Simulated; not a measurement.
# Na5Fe2Sb4O2, a composed functional: a self-consistent calculation at fixed positions

Program: an electronic-structure code (development build), plane waves with its own PAW datasets. The cell is a known structure type with other elements put in, at an estimated volume. It was generated, and needn't be a real material.

## Input

Lengths are in Å, energies in eV and positions fractional. Keys for the starting density, mixing and convergence are left out.

```yaml
crystal:
  lattice:
    - [0.0, 4.40276286, 0.0]
    - [7.70454517, -2.20138193, 0.0]
    - [-0.30836065, 2.20138193, -8.0551299]
  atoms:
    - { symbol: Na, position: [0.02659, 0.3501, 0.29692] }
    - { symbol: Na, position: [0.97341, 0.6499, 0.70308] }
    - { symbol: Na, position: [0.2997, 0.94944, 0.35004] }
    - { symbol: Na, position: [0.7003, 0.05056, 0.64996] }
    - { symbol: Na, position: [0.0, 0.0, 0.0] }
    - { symbol: Fe, position: [0.26114, 0.39981, 0.87753] }
    - { symbol: Fe, position: [0.73886, 0.60019, 0.12247] }
    - { symbol: Sb, position: [0.36548, 0.72058, 0.98962] }
    - { symbol: Sb, position: [0.63452, 0.27942, 0.01038] }
    - { symbol: Sb, position: [0.39272, 0.35212, 0.56668] }
    - { symbol: Sb, position: [0.60728, 0.64788, 0.43332] }
    - { symbol: O, position: [0.1297, 0.9462, 0.6868] }
    - { symbol: O, position: [0.8703, 0.0538, 0.3132] }
kpoints:
  mp_grid: { grid: [5, 3, 3], shift: [0.5, 0.0, 0.0] }
magnetization:
  spin_polarized: false
scf:
  occupations: { method: fermi_dirac }
  lower_state_search: "off"
hamiltonian:
  pseudopotentials: { kind: paw }
  xc: { exchange: { rpbe: 0.59, pbe: 0.41 }, correlation: pbe }
basis:
  ecutwfc: 420
```

## Result

- Free energy: -43499.8963 eV per cell, -3346.1459 eV per atom (its zero depends on the PAW datasets)
- Energy extrapolated to zero smearing: -43499.7271 eV per cell
- Valence electrons: 149
- k-points at the start of the run: 23
- Spin: not polarised

Electrons near each atom are the smooth valence density's integral over a sphere (radii in Å: Na 1.40, Fe 1.40, Sb 1.40, O 0.95). The spheres may overlap, only waves up to 11 Å⁻¹ are summed, and the values aren't ionic charges.

| Atom | Electrons |
|---|---|
| Na 1 | 8.37 |
| Na 2 | 8.37 |
| Na 3 | 8.31 |
| Na 4 | 8.31 |
| Na 5 | 8.33 |
| Fe 6 | 15.56 |
| Fe 7 | 15.56 |
| Sb 8 | 13.16 |
| Sb 9 | 13.16 |
| Sb 10 | 13.21 |
| Sb 11 | 13.21 |
| O 12 | 5.45 |
| O 13 | 5.45 |

Long-wave Fourier components of the smooth valence density, as its integral over the cell times exp(-iG·r), in electrons:

| h k l | d, Å | Re | Im |
|---|---|---|---|
| 0 0 1 | 8.055 | 13.1 | 0.00 |
| 0 1 0 | 7.699 | -20.0 | 0.00 |
| 0 1 -1 | 5.675 | -16.6 | 0.00 |
| 0 1 1 | 5.462 | -3.57 | 0.00 |
| 1 -1 1 | 4.105 | -8.76 | 0.00 |
| 1 0 0 | 4.105 | -8.76 | 0.00 |
| 1 0 1 | 4.084 | 21.2 | 0.00 |
| 1 -1 0 | 4.084 | 21.2 | 0.00 |
| 0 0 2 | 4.028 | 20.0 | 0.00 |
| 0 2 0 | 3.849 | 4.97 | 0.00 |
| 0 1 -2 | 3.626 | -14.0 | 0.00 |
| 0 2 -1 | 3.526 | 0.56 | 0.00 |
| 0 1 2 | 3.514 | -4.32 | 0.00 |
| 0 2 1 | 3.423 | -18.9 | 0.00 |

This state isn't known to be the ground state.
